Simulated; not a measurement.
# Si4Se4Zr4, r2SCAN: a self-consistent calculation at fixed positions

Program: an electronic-structure code (development build), plane waves with its own PAW datasets. The cell is strained, with displaced atoms. It was generated, and needn't be a real material.

## Input

Lengths are in Å, energies in eV and positions fractional. Keys for the starting density, mixing and convergence are left out.

```yaml
crystal:
  lattice:
    - [7.240789, -0.001719, -0.007289]
    - [-0.00086, 3.611745, -0.00289]
    - [-0.008408, -0.006667, 8.341206]
  atoms:
    - { symbol: Si, position: [0.988788, 0.004719, 0.010296] }
    - { symbol: Si, position: [0.501929, 0.004585, 0.010197] }
    - { symbol: Si, position: [0.245376, 0.520257, 0.993966] }
    - { symbol: Si, position: [0.7362, 0.477253, 0.970556] }
    - { symbol: Se, position: [0.243368, 0.030805, 0.615741] }
    - { symbol: Se, position: [0.759924, 0.999106, 0.631586] }
    - { symbol: Se, position: [0.985503, 0.502363, 0.360959] }
    - { symbol: Se, position: [0.484265, 0.481279, 0.374621] }
    - { symbol: Zr, position: [0.251144, 0.016277, 0.262153] }
    - { symbol: Zr, position: [0.76005, 0.003172, 0.282445] }
    - { symbol: Zr, position: [0.994479, 0.503786, 0.750634] }
    - { symbol: Zr, position: [0.510996, 0.498267, 0.747529] }
kpoints:
  mp_grid: { grid: [3, 5, 2], shift: [0.5, 0.0, 0.0] }
magnetization:
  spin_polarized: false
scf:
  occupations: { method: gaussian, width: 0.0229 }
  lower_state_search: "off"
hamiltonian:
  pseudopotentials: { kind: paw }
  xc: r2scan
basis:
  ecutwfc: 500
```

## Result

- Free energy: -41261.6301 eV per cell, -3438.4692 eV per atom (its zero depends on the PAW datasets)
- Energy extrapolated to zero smearing: -41261.6297 eV per cell
- Valence electrons: 128
- k-points at the start of the run: 16
- Spin: not polarised

Electrons near each atom are the smooth valence density's integral over a sphere (radii in Å: Si 1.40, Se 1.40, Zr 1.40). The spheres may overlap, only waves up to 11 Å⁻¹ are summed, and the values aren't ionic charges.

| Atom | Electrons |
|---|---|
| Si 1 | 3.51 |
| Si 2 | 3.55 |
| Si 3 | 3.51 |
| Si 4 | 3.67 |
| Se 5 | 15.21 |
| Se 6 | 15.33 |
| Se 7 | 15.39 |
| Se 8 | 15.30 |
| Zr 9 | 10.11 |
| Zr 10 | 10.10 |
| Zr 11 | 10.17 |
| Zr 12 | 10.13 |

Long-wave Fourier components of the smooth valence density, as the integral over the cell of the density times exp(-iG·r), in electrons:

| h k l | d, Å | Re | Im |
|---|---|---|---|
| 0 0 1 | 8.341 | -31.3 | -0.54 |
| 1 0 0 | 7.241 | 1.96 | 1.15 |
| 1 0 -1 | 5.473 | 2.29 | 0.46 |
| 1 0 1 | 5.463 | -2.77 | -0.16 |
| 0 0 2 | 4.171 | -25.0 | 4.54 |
| 2 0 0 | 3.620 | -0.28 | 5.44 |
| 1 0 -2 | 3.617 | -0.44 | -1.79 |
| 0 1 0 | 3.612 | -0.20 | -4.45 |
| 1 0 2 | 3.611 | -4.66 | -3.88 |
| 2 0 -1 | 3.324 | -1.42 | 3.90 |
| 2 0 1 | 3.319 | 7.17 | -11.1 |
| 0 1 -1 | 3.316 | -2.26 | -4.08 |
| 0 1 1 | 3.312 | -2.78 | 9.01 |
| 1 -1 0 | 3.233 | 4.12 | -1.96 |

This state isn't known to be the ground state.
